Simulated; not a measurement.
# Ag5Sr, PBE: a self-consistent calculation at fixed positions

Program: an electronic-structure code (development build), plane waves with its own PAW datasets. The cell matches entry 1509929 of the Crystallography Open Database, at 0.990 times its volume per atom.

## Input

Lengths are in Å, energies in eV and positions fractional. Keys for the starting density, mixing and convergence are left out.

```yaml
crystal:
  lattice:
    - [2.82803, 4.898287, 0.0]
    - [-2.82803, 4.898287, 0.0]
    - [0.0, 0.0, 4.603584]
  atoms:
    - { symbol: Ag, position: [0.3333, 0.3334, 0.0] }
    - { symbol: Ag, position: [0.6666, 0.6667, 0.0] }
    - { symbol: Ag, position: [0.5, 0.5, 0.5] }
    - { symbol: Ag, position: [0.5, 0.0, 0.5] }
    - { symbol: Ag, position: [0.0, 0.5, 0.5] }
    - { symbol: Sr, position: [0.0, 0.0, 0.0] }
kpoints:
  mp_grid: { grid: [4, 4, 4], shift: [0.0, 0.0, 0.5] }
magnetization:
  spin_polarized: false
scf:
  occupations: { method: fermi_dirac }
  lower_state_search: "off"
hamiltonian:
  pseudopotentials: { kind: paw }
  xc: pbe
basis:
  ecutwfc: 420
```

## Result

- Free energy: -41498.0124 eV per cell, -6916.3354 eV per atom (its zero depends on the PAW datasets)
- Energy extrapolated to zero smearing: -41497.9589 eV per cell
- Valence electrons: 105
- k-points at the start of the run: 14
- Spin: not polarised

Electrons near each atom are the smooth valence density's integral over a sphere (radii in Å: Ag 1.40, Sr 1.40). The spheres may overlap, only waves up to 11 Å⁻¹ are summed, and the values aren't ionic charges.

| Atom | Electrons |
|---|---|
| Ag 1 | 18.12 |
| Ag 2 | 18.12 |
| Ag 3 | 18.12 |
| Ag 4 | 18.12 |
| Ag 5 | 18.12 |
| Sr 6 | 8.00 |

Long-wave Fourier components of the smooth valence density, as its integral over the cell times exp(-iG·r), in electrons:

| h k l | d, Å | Re | Im |
|---|---|---|---|
| 0 1 0 | 4.898 | -25.2 | 0.01 |
| 1 0 0 | 4.898 | -25.2 | -0.01 |
| 1 1 0 | 4.898 | -25.2 | 0.00 |
| 0 0 1 | 4.604 | -9.00 | 0.00 |
| 0 1 1 | 3.355 | 5.20 | 0.00 |
| 0 1 -1 | 3.355 | 5.20 | 0.00 |
| 1 0 1 | 3.355 | 5.20 | 0.00 |
| 1 0 -1 | 3.355 | 5.20 | 0.00 |
| 1 1 1 | 3.355 | 5.21 | 0.00 |
| 1 1 -1 | 3.355 | 5.21 | 0.00 |
| 1 -1 0 | 2.828 | 16.3 | 0.02 |
| 1 2 0 | 2.828 | 16.3 | -0.01 |
| 2 1 0 | 2.828 | 16.3 | 0.01 |
| 0 2 0 | 2.449 | 24.7 | 0.01 |

This state isn't known to be the ground state.
